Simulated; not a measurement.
# Pb2Ti2O6, r2SCAN +U: a self-consistent calculation at fixed positions

Program: an electronic-structure code (development build), plane waves with its own PAW datasets. The cell matches entry 2107524 of the Crystallography Open Database, at 0.970 times its volume per atom.

## Input

Lengths are in Å, energies in eV and positions fractional. Keys for the starting density, mixing and convergence are left out.

```yaml
crystal:
  lattice:
    - [3.88167363, 3.88167363, 0.0]
    - [0.0, 3.88167363, 4.06124967]
    - [3.88167363, 0.0, 4.06124967]
  atoms:
    - { symbol: Pb, position: [0.0, 0.0, 0.0] }
    - { symbol: Pb, position: [0.5, 0.5, 0.5] }
    - { symbol: Ti, position: [0.23375, 0.26625, 0.26625] }
    - { symbol: Ti, position: [0.73375, 0.76625, 0.76625] }
    - { symbol: O, position: [0.452, 0.048, 0.048] }
    - { symbol: O, position: [0.952, 0.548, 0.548] }
    - { symbol: O, position: [0.452, 0.548, 0.048] }
    - { symbol: O, position: [0.952, 0.048, 0.548] }
    - { symbol: O, position: [0.452, 0.048, 0.548] }
    - { symbol: O, position: [0.952, 0.548, 0.048] }
kpoints:
  mp_grid: { grid: [4, 4, 4], shift: [0.0, 0.0, 0.0] }
magnetization:
  spin_polarized: true
scf:
  occupations: { method: fermi_dirac }
hamiltonian:
  pseudopotentials: { kind: paw }
  xc: r2scan
  hubbard:
    projectors: all-electron-ortho-atomic
    sites: [{ species: Ti, l: d, u_eff: 2.3 }]
total_charge: -1
basis:
  ecutwfc: 500
```

## Result

- Free energy: -32254.2813 eV per cell, -3225.4281 eV per atom (its zero depends on the PAW datasets)
- Energy extrapolated to zero smearing: -32254.2539 eV per cell
- Valence electrons: 89
- k-points at the start of the run: 13
- Spin: collinear
- Total spin moment of the cell: about -1.0 μB

Electrons near each atom are the smooth valence density's integral over a sphere (radii in Å: Pb 1.40, Ti 1.40, O 0.95). The spheres may overlap, only waves up to 11 Å⁻¹ are summed, and the values aren't ionic charges. The spin moments are the program's own, from other spheres that don't overlap.

| Atom | Electrons | Spin moment, μB |
|---|---|---|
| Pb 1 | 11.90 | -0.01 |
| Pb 2 | 11.90 | -0.01 |
| Ti 3 | 12.25 | -0.32 |
| Ti 4 | 12.25 | -0.32 |
| O 5 | 5.81 | 0.02 |
| O 6 | 5.81 | 0.02 |
| O 7 | 5.81 | 0.01 |
| O 8 | 5.81 | 0.01 |
| O 9 | 5.81 | 0.01 |
| O 10 | 5.81 | 0.01 |

Long-wave Fourier components of the smooth valence density, as its integral over the cell times exp(-iG·r), in electrons:

| h k l | d, Å | Re | Im |
|---|---|---|---|
| 0 1 1 | 4.061 | -6.75 | 9.37 |
| 1 1 0 | 3.882 | -8.79 | 0.00 |
| 1 0 1 | 3.882 | -8.79 | 0.00 |
| 1 0 -1 | 2.806 | 20.1 | -2.14 |
| 1 2 1 | 2.806 | 20.1 | 2.14 |
| 1 -1 0 | 2.806 | 20.1 | -2.14 |
| 1 1 2 | 2.806 | 20.1 | 2.14 |
| 2 1 1 | 2.745 | 18.3 | 0.00 |
| 0 1 -1 | 2.745 | 18.3 | 0.00 |
| 0 2 0 | 2.274 | 17.5 | -10.1 |
| 2 0 0 | 2.274 | 17.5 | 10.1 |
| 2 2 2 | 2.274 | 17.5 | -10.1 |
| 0 0 2 | 2.274 | 17.5 | -10.1 |
| 0 2 2 | 2.031 | 24.6 | -21.7 |

This state isn't known to be the ground state.
